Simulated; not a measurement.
# Li3LaBi, PBE: a self-consistent calculation at fixed positions

Program: an electronic-structure code (development build), plane waves with its own PAW datasets. The cell is a crystal's, with a point defect. It was generated, and needn't be a real material.

## Input

Lengths are in Å, energies in eV and positions fractional. Keys for the starting density, mixing and convergence are left out.

```yaml
crystal:
  lattice:
    - [4.8365, 0.048578, -0.004252]
    - [-2.37618, 4.197187, -0.025942]
    - [-0.006823, -0.052004, 7.746922]
  atoms:
    - { symbol: Li, position: [0.357318, 0.710039, 0.674726] }
    - { symbol: Li, position: [0.645496, 0.317731, 0.366449] }
    - { symbol: Li, position: [0.053029, 0.07983, 0.502559] }
    - { symbol: La, position: [0.086094, 0.072687, 0.029128] }
    - { symbol: Bi, position: [0.674011, 0.313286, 0.708461] }
kpoints:
  mp_grid: { grid: [4, 4, 3], shift: [0.0, 0.0, 0.0] }
magnetization:
  spin_polarized: false
scf:
  occupations: { method: fermi_dirac }
  lower_state_search: "off"
hamiltonian:
  pseudopotentials: { kind: paw }
  xc: pbe
basis:
  ecutwfc: 420
```

## Result

- Free energy: -19261.3874 eV per cell, -3852.2775 eV per atom (its zero depends on the PAW datasets)
- Energy extrapolated to zero smearing: -19261.2994 eV per cell
- Valence electrons: 35
- k-points at the start of the run: 26
- Spin: not polarised

Electrons near each atom are the smooth valence density's integral over a sphere (radii in Å: Li 1.40, La 1.40, Bi 1.40). The spheres may overlap, only waves up to 11 Å⁻¹ are summed, and the values aren't ionic charges.

| Atom | Electrons |
|---|---|
| Li 1 | 2.68 |
| Li 2 | 2.56 |
| Li 3 | 2.48 |
| La 4 | 8.06 |
| Bi 5 | 12.98 |

Long-wave Fourier components of the smooth valence density, as its integral over the cell times exp(-iG·r), in electrons:

| h k l | d, Å | Re | Im |
|---|---|---|---|
| 0 0 1 | 7.746 | -0.24 | 11.8 |
| 1 0 0 | 4.233 | -0.35 | 5.63 |
| 0 1 0 | 4.221 | 1.82 | -13.5 |
| 1 -1 0 | 4.160 | -1.00 | -8.42 |
| 0 0 2 | 3.873 | -2.96 | -6.63 |
| 0 1 -1 | 3.727 | -0.43 | 5.52 |
| 1 0 -1 | 3.727 | 11.4 | 0.73 |
| 1 0 1 | 3.702 | -1.06 | -9.83 |
| 0 1 1 | 3.686 | 9.74 | -2.94 |
| 1 -1 1 | 3.673 | 10.3 | -5.69 |
| 1 -1 -1 | 3.657 | 1.65 | 8.73 |
| 0 1 -2 | 2.873 | 8.57 | 2.83 |
| 1 0 -2 | 2.869 | 8.22 | -7.70 |
| 1 0 2 | 2.846 | 8.46 | -6.94 |

This state isn't known to be the ground state.
